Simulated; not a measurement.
# Rh2SrB2, PBEsol: a self-consistent calculation at fixed positions

Program: an electronic-structure code (development build), plane waves with its own PAW datasets. The cell is a known structure type with other elements put in, then strained and with its atoms displaced. It was generated, and needn't be a real material.

## Input

Lengths are in Å, energies in eV and positions fractional. Keys for the starting density, mixing and convergence are left out.

```yaml
crystal:
  lattice:
    - [0.038123, 3.973428, 0.071837]
    - [3.81024, 0.038123, 0.01223]
    - [1.90661, 1.902562, -5.596382]
  atoms:
    - { symbol: Rh, position: [0.74869, 0.200986, 0.526847] }
    - { symbol: Rh, position: [0.268953, 0.736684, 0.516548] }
    - { symbol: Sr, position: [0.986797, 0.005478, 0.980514] }
    - { symbol: B, position: [0.319009, 0.289433, 0.368497] }
    - { symbol: B, position: [0.672256, 0.679777, 0.636247] }
kpoints:
  mp_grid: { grid: [5, 5, 3], shift: [0.0, 0.5, 0.5] }
magnetization:
  spin_polarized: false
scf:
  occupations: { method: fermi_dirac, width: 0.0168 }
  lower_state_search: "off"
hamiltonian:
  pseudopotentials: { kind: paw }
  xc: pbesol
basis:
  ecutwfc: 420
```

## Result

- Free energy: -16476.9399 eV per cell, -3295.3880 eV per atom (its zero depends on the PAW datasets)
- Energy extrapolated to zero smearing: -16476.9399 eV per cell
- Valence electrons: 50
- k-points at the start of the run: 38
- Spin: not polarised

Electrons near each atom are the smooth valence density's integral over a sphere (radii in Å: Rh 1.40, Sr 1.40, B 1.15). The spheres may overlap, only waves up to 11 Å⁻¹ are summed, and the values aren't ionic charges.

| Atom | Electrons |
|---|---|
| Rh 1 | 16.82 |
| Rh 2 | 16.82 |
| Sr 3 | 8.01 |
| B 4 | 2.92 |
| B 5 | 3.33 |

Long-wave Fourier components of the smooth valence density, as its integral over the cell times exp(-iG·r), in electrons:

| h k l | d, Å | Re | Im |
|---|---|---|---|
| 0 0 1 | 5.636 | -24.9 | 5.02 |
| 1 0 0 | 3.789 | 2.57 | 0.53 |
| 1 0 1 | 3.703 | 5.05 | 1.00 |
| 0 1 0 | 3.615 | 7.18 | 0.23 |
| 0 1 1 | 3.603 | 1.96 | 0.24 |
| 0 0 2 | 2.818 | 23.0 | -4.44 |
| 1 0 -1 | 2.780 | 8.35 | 0.05 |
| 1 1 1 | 2.776 | -13.3 | 0.93 |
| 1 -1 0 | 2.723 | -12.6 | 5.25 |
| 0 1 -1 | 2.683 | 3.27 | -1.35 |
| 1 0 2 | 2.681 | 5.79 | 1.29 |
| 0 1 2 | 2.667 | 6.85 | 0.91 |
| 1 1 0 | 2.520 | 19.9 | 2.51 |
| 1 -1 -1 | 2.472 | 20.0 | -2.00 |

This state isn't known to be the ground state.
